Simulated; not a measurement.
# CrRb2F6O, a composed functional: a self-consistent calculation at fixed positions

Program: an electronic-structure code (development build), plane waves with its own PAW datasets. The cell is a crystal's, with a point defect. It was generated, and needn't be a real material.

## Input

Lengths are in Å, energies in eV and positions fractional. Keys for the starting density, mixing and convergence are left out.

```yaml
crystal:
  lattice:
    - [0.026844, 4.416884, 4.353652]
    - [4.390983, 0.001092, 4.379404]
    - [4.37015, 4.421804, 0.021924]
  atoms:
    - { symbol: Cr, position: [0.978656, 0.023296, 0.995019] }
    - { symbol: Rb, position: [0.258724, 0.253207, 0.24031] }
    - { symbol: Rb, position: [0.733404, 0.721761, 0.773959] }
    - { symbol: F, position: [0.795758, 0.202726, 0.258674] }
    - { symbol: F, position: [0.195949, 0.806234, 0.171874] }
    - { symbol: F, position: [0.197743, 0.804233, 0.783232] }
    - { symbol: F, position: [0.796968, 0.206136, 0.779596] }
    - { symbol: F, position: [0.184903, 0.22776, 0.818578] }
    - { symbol: F, position: [0.804627, 0.790478, 0.210179] }
    - { symbol: O, position: [0.463373, 0.587349, 0.398325] }
kpoints:
  mp_grid: { grid: [4, 4, 4], shift: [0.5, 0.0, 0.5] }
magnetization:
  spin_polarized: false
scf:
  occupations: { method: gaussian, width: 0.1841 }
  lower_state_search: "off"
hamiltonian:
  pseudopotentials: { kind: paw }
  xc: { exchange: r2scan, correlation: pbe }
basis:
  ecutwfc: 500
```

## Result

- Free energy: -15364.9913 eV per cell, -1536.4991 eV per atom (its zero depends on the PAW datasets)
- Energy extrapolated to zero smearing: -15364.8658 eV per cell
- Valence electrons: 80
- k-points at the start of the run: 32
- Spin: not polarised

Electrons near each atom are the smooth valence density's integral over a sphere (radii in Å: Cr 1.40, Rb 1.40, F 0.96, O 0.95). The spheres may overlap, only waves up to 11 Å⁻¹ are summed, and the values aren't ionic charges.

| Atom | Electrons |
|---|---|
| Cr 1 | 15.48 |
| Rb 2 | 7.45 |
| Rb 3 | 7.46 |
| F 4 | 6.69 |
| F 5 | 6.76 |
| F 6 | 6.72 |
| F 7 | 6.76 |
| F 8 | 6.74 |
| F 9 | 6.74 |
| O 10 | 5.20 |

Long-wave Fourier components of the smooth valence density, as its integral over the cell times exp(-iG·r), in electrons:

| h k l | d, Å | Re | Im |
|---|---|---|---|
| 1 1 1 | 5.077 | 15.6 | -1.39 |
| 0 1 0 | 5.076 | 16.1 | 0.70 |
| 0 0 1 | 5.043 | 18.0 | -2.81 |
| 1 0 0 | 5.035 | 17.8 | 0.55 |
| 1 0 1 | 4.419 | 17.4 | 2.24 |
| 0 1 1 | 4.367 | 17.4 | 0.20 |
| 1 1 0 | 4.355 | 18.9 | -2.95 |
| 1 1 2 | 3.108 | 12.4 | 2.39 |
| 1 -1 0 | 3.104 | 13.7 | 5.32 |
| 0 1 -1 | 3.103 | 11.8 | -2.11 |
| 1 2 1 | 3.101 | 12.9 | 3.43 |
| 2 1 1 | 3.100 | 14.6 | 2.59 |
| 1 0 -1 | 3.067 | 14.1 | -4.26 |
| 2 1 2 | 2.661 | -0.48 | -4.98 |

This state isn't known to be the ground state.
